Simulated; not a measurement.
# Se2Cl2O2, B3LYP: a self-consistent calculation at fixed positions

Program: an electronic-structure code (development build), plane waves with its own PAW datasets. The cell is a known structure type with other elements put in, then strained and with its atoms displaced. It was generated, and needn't be a real material.

## Input

Lengths are in Å, energies in eV and positions fractional. Keys for the starting density, mixing and convergence are left out.

```yaml
crystal:
  lattice:
    - [4.072041, 0.007272, -0.00292]
    - [0.006485, 3.624227, -0.006646]
    - [-0.006187, -0.015789, 8.63157]
  atoms:
    - { symbol: Se, position: [0.985343, 0.528045, 0.126026] }
    - { symbol: Se, position: [0.493751, 0.980956, 0.894701] }
    - { symbol: Cl, position: [0.009379, 0.976136, 0.295603] }
    - { symbol: Cl, position: [0.510815, 0.464314, 0.671512] }
    - { symbol: O, position: [0.028747, 0.001255, 0.930804] }
    - { symbol: O, position: [0.508624, 0.519675, 0.064917] }
kpoints:
  mp_grid: { grid: [3, 3, 1], shift: [0, 0, 0] }
magnetization:
  spin_polarized: false
scf:
  occupations: { method: fermi_dirac, width: 0.0178 }
hamiltonian:
  pseudopotentials: { kind: paw }
  xc: b3lyp
basis:
  ecutwfc: 420
```

## Result

The hybrid ran on the mesh above. Its free energy and density were then corrected to a 5×5×2 mesh, by adding the change that a BLYP run showed between the two meshes.

- Free energy: -14259.8992 eV per cell, -2376.6499 eV per atom (its zero depends on the PAW datasets)
- Valence electrons: 58
- k-points at the start of the run: 5
- Spin: not polarised

Electrons near each atom are the smooth valence density's integral over a sphere (radii in Å: Se 1.40, Cl 1.28, O 0.95). The spheres may overlap, only waves up to 11 Å⁻¹ are summed, and the values aren't ionic charges.

| Atom | Electrons |
|---|---|
| Se 1 | 14.95 |
| Se 2 | 14.79 |
| Cl 3 | 6.24 |
| Cl 4 | 6.11 |
| O 5 | 5.60 |
| O 6 | 5.58 |

Long-wave Fourier components of the smooth valence density, as its integral over the cell times exp(-iG·r), in electrons:

| h k l | d, Å | Re | Im |
|---|---|---|---|
| 0 0 1 | 8.632 | 28.0 | -1.68 |
| 0 0 2 | 4.316 | 2.94 | -1.81 |
| 1 0 0 | 4.072 | -0.15 | 0.07 |
| 1 0 -1 | 3.685 | -1.29 | 19.5 |
| 1 0 1 | 3.681 | 0.74 | -19.9 |
| 0 1 0 | 3.624 | 0.08 | 3.71 |
| 0 1 -1 | 3.346 | -0.41 | -8.29 |
| 0 1 1 | 3.337 | 3.94 | 14.6 |
| 1 0 -2 | 2.964 | -6.29 | 9.26 |
| 1 0 2 | 2.960 | -1.54 | -10.1 |
| 0 0 3 | 2.877 | -3.31 | 4.27 |
| 0 1 -2 | 2.780 | 1.49 | -29.6 |
| 0 1 2 | 2.770 | 1.71 | 30.7 |
| 1 1 0 | 2.712 | -5.90 | -1.45 |

This state isn't known to be the ground state.
